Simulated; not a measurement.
# Hf2Br8, RPBE: a self-consistent calculation at fixed positions

Program: an electronic-structure code (development build), plane waves with its own PAW datasets. The cell is a known structure type with other elements put in, at an estimated volume. It was generated, and needn't be a real material.

## Input

Lengths are in Å, energies in eV and positions fractional. Keys for the starting density, mixing and convergence are left out.

```yaml
crystal:
  lattice:
    - [6.657642, 0.0, 0.0]
    - [0.0, 7.762513, 0.0]
    - [-2.129393, 0.0, 6.16671]
  atoms:
    - { symbol: Hf, position: [0.5, 0.33737, 0.25] }
    - { symbol: Hf, position: [0.5, 0.66263, 0.75] }
    - { symbol: Br, position: [0.2742, 0.6063, 0.0029] }
    - { symbol: Br, position: [0.7258, 0.6063, 0.4971] }
    - { symbol: Br, position: [0.7258, 0.3937, 0.9971] }
    - { symbol: Br, position: [0.2742, 0.3937, 0.5029] }
    - { symbol: Br, position: [0.2443, 0.1375, 0.0233] }
    - { symbol: Br, position: [0.7557, 0.1375, 0.4767] }
    - { symbol: Br, position: [0.7557, 0.8625, 0.9767] }
    - { symbol: Br, position: [0.2443, 0.8625, 0.5233] }
kpoints:
  mp_grid: { grid: [3, 3, 3], shift: [0.0, 0.0, 0.5] }
magnetization:
  spin_polarized: false
scf:
  occupations: { method: fermi_dirac }
  lower_state_search: "off"
hamiltonian:
  pseudopotentials: { kind: paw }
  xc: rpbe
basis:
  ecutwfc: 420
```

## Result

- Free energy: -53796.9758 eV per cell, -5379.6976 eV per atom (its zero depends on the PAW datasets)
- Energy extrapolated to zero smearing: -53796.9758 eV per cell
- Valence electrons: 108
- k-points at the start of the run: 10
- Spin: not polarised

Electrons near each atom are the smooth valence density's integral over a sphere (radii in Å: Hf 1.40, Br 1.40). The spheres may overlap, only waves up to 11 Å⁻¹ are summed, and the values aren't ionic charges.

| Atom | Electrons |
|---|---|
| Hf 1 | 24.02 |
| Hf 2 | 24.02 |
| Br 3 | 6.18 |
| Br 4 | 6.18 |
| Br 5 | 6.18 |
| Br 6 | 6.18 |
| Br 7 | 6.17 |
| Br 8 | 6.17 |
| Br 9 | 6.17 |
| Br 10 | 6.17 |

Long-wave Fourier components of the smooth valence density, as the integral over the cell of the density times exp(-iG·r), in electrons:

| h k l | d, Å | Re | Im |
|---|---|---|---|
| 0 1 0 | 7.763 | -28.3 | 0.00 |
| 1 0 0 | 6.293 | -49.0 | 0.00 |
| 1 1 0 | 4.888 | 25.3 | 0.00 |
| 1 -1 0 | 4.888 | 25.3 | 0.00 |
| 0 1 1 | 4.829 | -38.8 | 0.00 |
| 0 1 -1 | 4.829 | 38.8 | 0.00 |
| 1 1 -1 | 4.414 | -38.3 | 0.00 |
| 1 -1 -1 | 4.414 | 38.3 | 0.00 |
| 0 2 0 | 3.881 | -17.0 | 0.00 |
| 1 1 1 | 3.431 | 29.7 | 0.00 |
| 1 -1 1 | 3.431 | -29.7 | 0.00 |
| 1 2 0 | 3.304 | 16.1 | 0.00 |
| 1 -2 0 | 3.304 | 16.1 | 0.00 |
| 0 2 1 | 3.285 | 30.3 | 0.00 |

This state isn't known to be the ground state.
